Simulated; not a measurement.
# ReO2H2, PBE: a self-consistent calculation at fixed positions

Program: an electronic-structure code (development build), plane waves with its own PAW datasets. The system is an isolated atom, molecule or cluster in a periodic box.

## Input

Lengths are in Å, energies in eV and positions fractional. Keys for the starting density, mixing and convergence are left out.

```yaml
crystal:
  lattice:
    - [11.774101, 0.0, 0.0]
    - [0.0, 11.018255, 0.0]
    - [0.0, 0.0, 13.170121]
  atoms:
    - { symbol: Re, position: [0.417777292, 0.553563415, 0.511198113] }
    - { symbol: O, position: [0.513019793, 0.483656848, 0.626506675] }
    - { symbol: H, position: [0.582222708, 0.446436585, 0.602071701] }
    - { symbol: O, position: [0.496692722, 0.523498699, 0.373493325] }
    - { symbol: H, position: [0.567340712, 0.47949685, 0.378419717] }
kpoints:
  mp_grid: { grid: [1, 1, 1], shift: [0.0, 0.0, 0.0] }
magnetization:
  spin_polarized: false
scf:
  occupations: { method: fermi_dirac }
  lower_state_search: "off"
hamiltonian:
  pseudopotentials: { kind: paw }
  xc: pbe
total_charge: -1
basis:
  ecutwfc: 420
```

## Result

- Free energy: -12029.3605 eV per cell, -2405.8721 eV per atom (its zero depends on the PAW datasets)
- Energy extrapolated to zero smearing: -12029.1755 eV per cell
- Valence electrons: 30
- k-points at the start of the run: 1
- Spin: not polarised

Electrons near each atom are the smooth valence density's integral over a sphere (radii in Å: Re 1.40, O 0.95, H 0.66). The spheres may overlap, only waves up to 11 Å⁻¹ are summed, and the values aren't ionic charges.

| Atom | Electrons |
|---|---|
| Re 1 | 13.32 |
| O 2 | 5.77 |
| H 3 | 1.06 |
| O 4 | 5.77 |
| H 5 | 1.06 |

Long-wave Fourier components of the smooth valence density, as its integral over the cell times exp(-iG·r), in electrons:

| h k l | d, Å | Re | Im |
|---|---|---|---|
| 0 0 1 | 13.170 | -24.8 | 0.98 |
| 1 0 0 | 11.774 | -26.5 | -6.20 |
| 0 1 0 | 11.018 | -27.5 | 4.73 |
| 1 0 1 | 8.778 | 21.7 | 5.46 |
| 1 0 -1 | 8.778 | 21.7 | 6.97 |
| 0 1 1 | 8.451 | 23.4 | -5.38 |
| 0 1 -1 | 8.451 | 21.8 | -3.70 |
| 1 1 0 | 8.045 | 26.9 | 1.46 |
| 1 -1 0 | 8.045 | 22.1 | 9.35 |
| 1 1 1 | 6.865 | -23.0 | -0.78 |
| 1 1 -1 | 6.865 | -21.4 | -2.57 |
| 1 -1 1 | 6.865 | -16.8 | -8.83 |
| 1 -1 -1 | 6.865 | -18.5 | -9.65 |
| 0 0 2 | 6.585 | 13.0 | -1.86 |

This state isn't known to be the ground state.
